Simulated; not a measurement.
# NiBa7F16, r2SCAN: a self-consistent calculation at fixed positions

Program: an electronic-structure code (development build), plane waves with its own PAW datasets. The cell is a crystal's, with a point defect. It was generated, and needn't be a real material.

## Input

Lengths are in Å, energies in eV and positions fractional. Keys for the starting density, mixing and convergence are left out.

```yaml
crystal:
  lattice:
    - [0.0, 6.22415389, 6.22415389]
    - [6.22415389, 0.0, 6.22415389]
    - [6.22415389, 6.22415389, 0.0]
  atoms:
    - { symbol: Ni, position: [0.0, 0.0, 0.0], spin: 3.0 }
    - { symbol: Ba, position: [0.0, 0.0, 0.5] }
    - { symbol: Ba, position: [0.0, 0.5, 0.0] }
    - { symbol: Ba, position: [0.0, 0.5, 0.5] }
    - { symbol: Ba, position: [0.5, 0.0, 0.0] }
    - { symbol: Ba, position: [0.5, 0.0, 0.5] }
    - { symbol: Ba, position: [0.5, 0.5, 0.0] }
    - { symbol: Ba, position: [0.5, 0.5, 0.5] }
    - { symbol: F, position: [0.125, 0.125, 0.125] }
    - { symbol: F, position: [0.125, 0.125, 0.625] }
    - { symbol: F, position: [0.125, 0.625, 0.125] }
    - { symbol: F, position: [0.125, 0.625, 0.625] }
    - { symbol: F, position: [0.625, 0.125, 0.125] }
    - { symbol: F, position: [0.625, 0.125, 0.625] }
    - { symbol: F, position: [0.625, 0.625, 0.125] }
    - { symbol: F, position: [0.625, 0.625, 0.625] }
    - { symbol: F, position: [0.375, 0.375, 0.375] }
    - { symbol: F, position: [0.375, 0.375, 0.875] }
    - { symbol: F, position: [0.375, 0.875, 0.375] }
    - { symbol: F, position: [0.375, 0.875, 0.875] }
    - { symbol: F, position: [0.875, 0.375, 0.375] }
    - { symbol: F, position: [0.875, 0.375, 0.875] }
    - { symbol: F, position: [0.875, 0.875, 0.375] }
    - { symbol: F, position: [0.875, 0.875, 0.875] }
kpoints:
  mp_grid: { grid: [3, 3, 3], shift: [0.0, 0.0, 0.0] }
magnetization:
  spin_polarized: true
scf:
  occupations: { method: fermi_dirac }
hamiltonian:
  pseudopotentials: { kind: paw }
  xc: r2scan
basis:
  ecutwfc: 500
total_charge: 1
```

## Result

- Free energy: -60598.7772 eV per cell, -2524.9491 eV per atom (its zero depends on the PAW datasets)
- Energy extrapolated to zero smearing: -60598.5593 eV per cell
- Valence electrons: 199
- k-points at the start of the run: 14 (the crystal's symmetry wasn't imposed)
- Spin: collinear
- Total spin moment of the cell: about 2.2 μB

Electrons near each atom are the smooth valence density's integral over a sphere (radii in Å: Ni 1.38, Ba 1.40, F 0.96). The spheres may overlap, only waves up to 11 Å⁻¹ are summed, and the values aren't ionic charges. The spin moments are the program's own, from other spheres that don't overlap.

| Atom | Electrons | Spin moment, μB |
|---|---|---|
| Ni 1 | 16.13 | 1.84 |
| Ba 2 | 7.32 | 0.00 |
| Ba 3 | 7.32 | 0.00 |
| Ba 4 | 7.32 | 0.00 |
| Ba 5 | 7.32 | 0.00 |
| Ba 6 | 7.32 | 0.00 |
| Ba 7 | 7.32 | 0.00 |
| Ba 8 | 7.33 | 0.00 |
| F 9 | 6.67 | 0.04 |
| F 10 | 6.67 | 0.04 |
| F 11 | 6.67 | 0.02 |
| F 12 | 6.70 | 0.01 |
| F 13 | 6.67 | 0.04 |
| F 14 | 6.70 | 0.01 |
| F 15 | 6.70 | 0.01 |
| F 16 | 6.70 | 0.01 |
| F 17 | 6.70 | 0.01 |
| F 18 | 6.70 | 0.01 |
| F 19 | 6.70 | 0.01 |
| F 20 | 6.67 | 0.04 |
| F 21 | 6.70 | 0.01 |
| F 22 | 6.67 | 0.02 |
| F 23 | 6.67 | 0.04 |
| F 24 | 6.67 | 0.04 |

Long-wave Fourier components of the smooth valence density, as its integral over the cell times exp(-iG·r), in electrons:

| h k l | d, Å | Re | Im |
|---|---|---|---|
| 0 0 1 | 7.187 | 8.68 | 0.00 |
| 0 1 0 | 7.187 | 8.67 | 0.00 |
| 1 0 0 | 7.187 | 8.68 | 0.00 |
| 1 1 1 | 7.187 | 8.68 | 0.00 |
| 0 1 1 | 6.224 | 8.89 | 0.00 |
| 1 0 1 | 6.224 | 8.89 | 0.00 |
| 1 1 0 | 6.224 | 8.89 | 0.00 |
| 0 1 -1 | 4.401 | 9.28 | 0.00 |
| 1 0 -1 | 4.401 | 9.29 | 0.00 |
| 1 1 2 | 4.401 | 9.29 | 0.00 |
| 1 2 1 | 4.401 | 9.28 | 0.00 |
| 1 -1 0 | 4.401 | 9.28 | 0.00 |
| 2 1 1 | 4.401 | 9.29 | 0.00 |
| 0 1 2 | 3.753 | 9.58 | 0.00 |

This state isn't known to be the ground state.
